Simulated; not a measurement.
# O, PBE: a self-consistent calculation at fixed positions

Program: an electronic-structure code (development build), plane waves with its own PAW datasets. The system is an isolated atom, molecule or cluster in a periodic box.

## Input

Lengths are in Å, energies in eV and positions fractional. Keys for the starting density, mixing and convergence are left out.

```yaml
crystal:
  lattice:
    - [5.413157, 0.0, 0.0]
    - [0.0, 6.989167, 0.0]
    - [0.0, 0.0, 7.669194]
  atoms:
    - { symbol: O, position: [0.301182, 0.222801, 0.645896] }
kpoints:
  mp_grid: { grid: [1, 1, 1], shift: [0.0, 0.0, 0.0] }
magnetization:
  spin_polarized: false
scf:
  occupations: { method: fermi_dirac }
  lower_state_search: "off"
hamiltonian:
  pseudopotentials: { kind: paw }
  xc: pbe
basis:
  ecutwfc: 420
```

## Result

- Free energy: -560.3276 eV per cell, -560.3276 eV per atom (its zero depends on the PAW datasets)
- Energy extrapolated to zero smearing: -560.1366 eV per cell
- Valence electrons: 6
- k-points at the start of the run: 1
- Spin: not polarised

Electrons near each atom are the smooth valence density's integral over a sphere (radii in Å: O 0.95). The spheres may overlap, only waves up to 11 Å⁻¹ are summed, and the values aren't ionic charges.

| Atom | Electrons |
|---|---|
| O 1 | 5.00 |

Long-wave Fourier components of the smooth valence density, as its integral over the cell times exp(-iG·r), in electrons:

| h k l | d, Å | Re | Im |
|---|---|---|---|
| 0 0 1 | 7.669 | -3.44 | 4.48 |
| 0 1 0 | 6.989 | 0.95 | -5.50 |
| 1 0 0 | 5.413 | -1.69 | -5.06 |
| 0 1 1 | 5.166 | 3.57 | 3.87 |
| 0 1 -1 | 5.166 | -4.66 | 2.45 |
| 1 0 1 | 4.423 | 4.76 | 1.64 |
| 1 0 -1 | 4.423 | -2.82 | 4.17 |
| 1 1 0 | 4.280 | -4.92 | 0.75 |
| 1 -1 0 | 4.280 | 4.39 | -2.35 |
| 0 0 2 | 3.835 | -1.24 | -4.60 |
| 1 1 1 | 3.737 | 2.28 | -4.13 |
| 1 1 -1 | 3.737 | 3.40 | 3.27 |
| 1 -1 1 | 3.737 | -0.76 | 4.65 |
| 1 -1 -1 | 3.737 | -4.30 | -1.94 |

This state isn't known to be the ground state.
